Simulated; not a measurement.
# GdTl3, r2SCAN: a self-consistent calculation at fixed positions

Program: an electronic-structure code (development build), plane waves with its own PAW datasets. The cell is strained, with displaced atoms. It was generated, and needn't be a real material.

## Input

Lengths are in Å, energies in eV and positions fractional. Keys for the starting density, mixing and convergence are left out.

```yaml
crystal:
  lattice:
    - [4.547715, -0.000699, -0.001096]
    - [-0.000699, 4.547399, -0.000484]
    - [-0.001096, -0.000484, 4.547648]
  atoms:
    - { symbol: Gd, position: [0.005359, 0.073096, 0.980913] }
    - { symbol: Tl, position: [0.929882, 0.445773, 0.481626] }
    - { symbol: Tl, position: [0.425138, 0.985123, 0.439426] }
    - { symbol: Tl, position: [0.504329, 0.419426, 0.002206] }
kpoints:
  mp_grid: { grid: [4, 4, 4], shift: [0.5, 0.5, 0.5] }
magnetization:
  spin_polarized: true
scf:
  occupations: { method: fermi_dirac, width: 0.0418 }
hamiltonian:
  pseudopotentials: { kind: paw }
  xc: r2scan
basis:
  ecutwfc: 500
```

## Result

- Free energy: -43720.7610 eV per cell, -10930.1902 eV per atom (its zero depends on the PAW datasets)
- Energy extrapolated to zero smearing: -43720.7565 eV per cell
- Valence electrons: 57
- k-points at the start of the run: 32
- Spin: collinear
- Total spin moment of the cell: about 7.2 μB

Electrons near each atom are the smooth valence density's integral over a sphere (radii in Å: Gd 1.40, Tl 1.40). The spheres may overlap, only waves up to 11 Å⁻¹ are summed, and the values aren't ionic charges. The spin moments are the program's own, from other spheres that don't overlap.

| Atom | Electrons | Spin moment, μB |
|---|---|---|
| Gd 1 | 15.98 | 7.05 |
| Tl 2 | 11.52 | -0.01 |
| Tl 3 | 11.50 | -0.01 |
| Tl 4 | 11.59 | -0.01 |

Long-wave Fourier components of the smooth valence density, as its integral over the cell times exp(-iG·r), in electrons:

| h k l | d, Å | Re | Im |
|---|---|---|---|
| 1 0 0 | 4.548 | 4.24 | -0.49 |
| 0 0 1 | 4.548 | 4.77 | -3.17 |
| 0 1 0 | 4.547 | 4.35 | -13.1 |
| 1 0 -1 | 3.216 | 3.76 | -3.30 |
| 1 -1 0 | 3.216 | 2.02 | -2.66 |
| 0 1 -1 | 3.216 | 2.77 | -5.99 |
| 0 1 1 | 3.215 | 3.79 | -7.39 |
| 1 1 0 | 3.215 | 4.63 | -11.1 |
| 1 0 1 | 3.215 | 2.07 | 2.87 |
| 1 -1 -1 | 2.626 | 25.6 | -0.30 |
| 1 1 -1 | 2.626 | 23.0 | 2.27 |
| 1 -1 1 | 2.626 | 22.8 | 6.94 |
| 1 1 1 | 2.625 | 20.8 | 8.69 |
| 2 0 0 | 2.274 | 18.2 | 6.77 |

This state isn't known to be the ground state.
